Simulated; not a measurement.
# Sb4S4Co4, RPBE: a self-consistent calculation at fixed positions

Program: an electronic-structure code (development build), plane waves with its own PAW datasets. The cell is a known structure type with other elements put in, at an estimated volume. It was generated, and needn't be a real material.

## Input

Lengths are in Å, energies in eV and positions fractional. Keys for the starting density, mixing and convergence are left out.

```yaml
crystal:
  lattice:
    - [5.89646873, 0.0, 0.0]
    - [0.0, 5.89646873, 0.0]
    - [0.0, 0.0, 5.89646873]
  atoms:
    - { symbol: Sb, position: [0.385, 0.385, 0.385] }
    - { symbol: Sb, position: [0.115, 0.615, 0.885] }
    - { symbol: Sb, position: [0.885, 0.115, 0.615] }
    - { symbol: Sb, position: [0.615, 0.885, 0.115] }
    - { symbol: S, position: [0.615, 0.615, 0.615] }
    - { symbol: S, position: [0.885, 0.385, 0.115] }
    - { symbol: S, position: [0.115, 0.885, 0.385] }
    - { symbol: S, position: [0.385, 0.115, 0.885] }
    - { symbol: Co, position: [0.0, 0.0, 0.0] }
    - { symbol: Co, position: [0.5, 0.0, 0.5] }
    - { symbol: Co, position: [0.5, 0.5, 0.0] }
    - { symbol: Co, position: [0.0, 0.5, 0.5] }
kpoints:
  mp_grid: { grid: [3, 3, 3], shift: [0.5, 0.5, 0.5] }
magnetization:
  spin_polarized: false
scf:
  occupations: { method: fermi_dirac }
  lower_state_search: "off"
hamiltonian:
  pseudopotentials: { kind: paw }
  xc: rpbe
basis:
  ecutwfc: 420
```

## Result

- Free energy: -50121.2000 eV per cell, -4176.7667 eV per atom (its zero depends on the PAW datasets)
- Energy extrapolated to zero smearing: -50121.1934 eV per cell
- Valence electrons: 152
- k-points at the start of the run: 4
- Spin: not polarised

Electrons near each atom are the smooth valence density's integral over a sphere (radii in Å: Sb 1.40, S 1.32, Co 1.39). The spheres may overlap, only waves up to 11 Å⁻¹ are summed, and the values aren't ionic charges.

| Atom | Electrons |
|---|---|
| Sb 1 | 13.31 |
| Sb 2 | 13.31 |
| Sb 3 | 13.31 |
| Sb 4 | 13.31 |
| S 5 | 5.44 |
| S 6 | 5.44 |
| S 7 | 5.44 |
| S 8 | 5.44 |
| Co 9 | 16.92 |
| Co 10 | 16.92 |
| Co 11 | 16.92 |
| Co 12 | 16.92 |

Long-wave Fourier components of the smooth valence density, as its integral over the cell times exp(-iG·r), in electrons:

| h k l | d, Å | Re | Im |
|---|---|---|---|
| 0 1 1 | 4.169 | 0.00 | 14.3 |
| 0 1 -1 | 4.169 | 0.00 | 14.3 |
| 1 0 1 | 4.169 | 0.00 | 14.3 |
| 1 0 -1 | 4.169 | 0.00 | -14.3 |
| 1 1 0 | 4.169 | 0.00 | 14.3 |
| 1 -1 0 | 4.169 | 0.00 | 14.3 |
| 1 1 1 | 3.404 | 32.0 | 7.62 |
| 1 1 -1 | 3.404 | 32.0 | -7.62 |
| 1 -1 1 | 3.404 | 32.0 | -7.62 |
| 1 -1 -1 | 3.404 | 32.0 | 7.62 |
| 0 0 2 | 2.948 | 55.8 | 0.00 |
| 0 2 0 | 2.948 | 55.8 | 0.00 |
| 2 0 0 | 2.948 | 55.8 | 0.00 |
| 0 1 2 | 2.637 | 0.00 | -17.2 |

This state isn't known to be the ground state.
